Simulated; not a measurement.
# La4Os8, a composed functional: a self-consistent calculation at fixed positions

Program: an electronic-structure code (development build), plane waves with its own PAW datasets. The cell is a slab in vacuum. It was generated, and needn't be a real material.

## Input

Lengths are in Å, energies in eV and positions fractional. Keys for the starting density, mixing and convergence are left out.

```yaml
crystal:
  lattice:
    - [5.471648, 0.0, 0.0]
    - [-2.739094, 4.771816, 0.0]
    - [0.0, 0.0, 17.929534]
  atoms:
    - { symbol: La, position: [0.888328, 0.044167, 0.048757] }
    - { symbol: La, position: [0.579498, 0.418013, 0.28867] }
    - { symbol: La, position: [0.605411, 0.40431, 0.101638] }
    - { symbol: La, position: [0.262447, 0.746522, 0.340683] }
    - { symbol: Os, position: [0.621131, 0.932643, 0.20791] }
    - { symbol: Os, position: [0.206812, 0.242262, 0.450523] }
    - { symbol: Os, position: [0.078667, 0.401824, 0.210759] }
    - { symbol: Os, position: [0.779456, 0.761351, 0.451878] }
    - { symbol: Os, position: [0.07858, 0.923378, 0.193555] }
    - { symbol: Os, position: [0.699956, 0.201768, 0.453162] }
    - { symbol: Os, position: [0.272436, 0.709202, 0.062236] }
    - { symbol: Os, position: [0.908408, 0.062287, 0.329029] }
kpoints:
  mp_grid: { grid: [4, 4, 1], shift: [0.5, 0.0, 0.0] }
magnetization:
  spin_polarized: false
scf:
  occupations: { method: methfessel_paxton, width: 0.0172 }
  lower_state_search: "off"
hamiltonian:
  pseudopotentials: { kind: paw }
  xc:
    exchange: { pbe: { weight: 1.0, kappa: 0.825, mu: 0.2187 } }
    correlation: lda
basis:
  ecutwfc: 420
```

## Result

- Free energy: -117030.6758 eV per cell, -9752.5563 eV per atom (its zero depends on the PAW datasets)
- Energy extrapolated to zero smearing: -117030.6758 eV per cell
- Valence electrons: 172
- k-points at the start of the run: 8
- Spin: not polarised

Electrons near each atom are the smooth valence density's integral over a sphere (radii in Å: La 1.40, Os 1.40). The spheres may overlap, only waves up to 11 Å⁻¹ are summed, and the values aren't ionic charges.

| Atom | Electrons |
|---|---|
| La 1 | 8.40 |
| La 2 | 8.45 |
| La 3 | 8.39 |
| La 4 | 8.48 |
| Os 5 | 15.06 |
| Os 6 | 14.71 |
| Os 7 | 15.00 |
| Os 8 | 14.69 |
| Os 9 | 14.94 |
| Os 10 | 14.62 |
| Os 11 | 14.66 |
| Os 12 | 15.05 |

Long-wave Fourier components of the smooth valence density, as its integral over the cell times exp(-iG·r), in electrons:

| h k l | d, Å | Re | Im |
|---|---|---|---|
| 0 0 1 | 17.930 | -14.3 | -108 |
| 0 0 2 | 8.965 | -0.13 | 1.44 |
| 0 0 3 | 5.976 | -21.5 | -26.8 |
| 0 1 0 | 4.772 | 20.7 | -2.99 |
| 1 -1 0 | 4.748 | 6.97 | 22.9 |
| 1 0 0 | 4.745 | 16.7 | 8.28 |
| 0 1 1 | 4.611 | -6.01 | 3.98 |
| 0 1 -1 | 4.611 | -5.74 | 33.1 |
| 1 -1 1 | 4.590 | -1.16 | -0.63 |
| 1 -1 -1 | 4.590 | -33.6 | 4.28 |
| 1 0 1 | 4.588 | 1.14 | -30.3 |
| 1 0 -1 | 4.588 | -4.79 | -3.64 |
| 0 0 4 | 4.482 | 18.5 | 23.0 |
| 0 1 2 | 4.212 | 7.96 | 1.92 |

This state isn't known to be the ground state.
